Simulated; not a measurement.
# Lu2Rh4, a composed functional: a self-consistent calculation at fixed positions

Program: an electronic-structure code (development build), plane waves with its own PAW datasets. The cell is strained, with displaced atoms. It was generated, and needn't be a real material.

## Input

Lengths are in Å, energies in eV and positions fractional. Keys for the starting density, mixing and convergence are left out.

```yaml
crystal:
  lattice:
    - [-0.005759, 3.815435, 3.814154]
    - [3.801832, -0.015614, 3.824009]
    - [3.779388, 3.802846, 0.00683]
  atoms:
    - { symbol: Lu, position: [0.975273, 0.005752, 0.057935] }
    - { symbol: Lu, position: [0.239408, 0.248268, 0.199408] }
    - { symbol: Rh, position: [0.531838, 0.695381, 0.657907] }
    - { symbol: Rh, position: [0.158953, 0.571344, 0.687105] }
    - { symbol: Rh, position: [0.577131, 0.631584, 0.100585] }
    - { symbol: Rh, position: [0.589615, 0.154818, 0.630765] }
kpoints:
  mp_grid: { grid: [2, 2, 3], shift: [0, 0, 0] }
magnetization:
  spin_polarized: false
scf:
  occupations: { method: cold, width: 0.0171 }
hamiltonian:
  pseudopotentials: { kind: paw }
  xc: { exchange: pbe, correlation: pbe, exx: { coeff: 0.423 } }
basis:
  ecutwfc: 420
```

## Result

The hybrid ran on the mesh above. Its free energy and density were then corrected to a 4×4×4 mesh, by adding the change that a PBE run showed between the two meshes.

- Free energy: -55079.4922 eV per cell, -9179.9154 eV per atom (its zero depends on the PAW datasets)
- Valence electrons: 118
- k-points at the start of the run: 8
- Spin: not polarised

Electrons near each atom are the smooth valence density's integral over a sphere (radii in Å: Lu 1.40, Rh 1.40). The spheres may overlap, only waves up to 11 Å⁻¹ are summed, and the values aren't ionic charges.

| Atom | Electrons |
|---|---|
| Lu 1 | 22.81 |
| Lu 2 | 22.94 |
| Rh 3 | 16.59 |
| Rh 4 | 16.67 |
| Rh 5 | 16.47 |
| Rh 6 | 16.53 |

Long-wave Fourier components of the smooth valence density, as the integral over the cell of the density times exp(-iG·r), in electrons:

| h k l | d, Å | Re | Im |
|---|---|---|---|
| 0 1 0 | 4.416 | 2.23 | -3.69 |
| 1 0 0 | 4.401 | -8.06 | -12.4 |
| 1 1 1 | 4.392 | -4.34 | -6.20 |
| 0 0 1 | 4.382 | 14.5 | -0.77 |
| 1 0 1 | 3.817 | 9.68 | -13.7 |
| 1 1 0 | 3.816 | 2.95 | 1.22 |
| 0 1 1 | 3.793 | -7.47 | -11.5 |
| 1 -1 0 | 2.701 | 28.6 | 16.8 |
| 0 1 -1 | 2.700 | 27.9 | 7.91 |
| 2 1 1 | 2.697 | 30.0 | 13.9 |
| 1 2 1 | 2.696 | 30.8 | 12.7 |
| 1 0 -1 | 2.684 | 26.3 | 10.1 |
| 1 1 2 | 2.681 | 24.8 | -7.63 |
| 1 -1 1 | 2.306 | 25.2 | -29.6 |

This state isn't known to be the ground state.
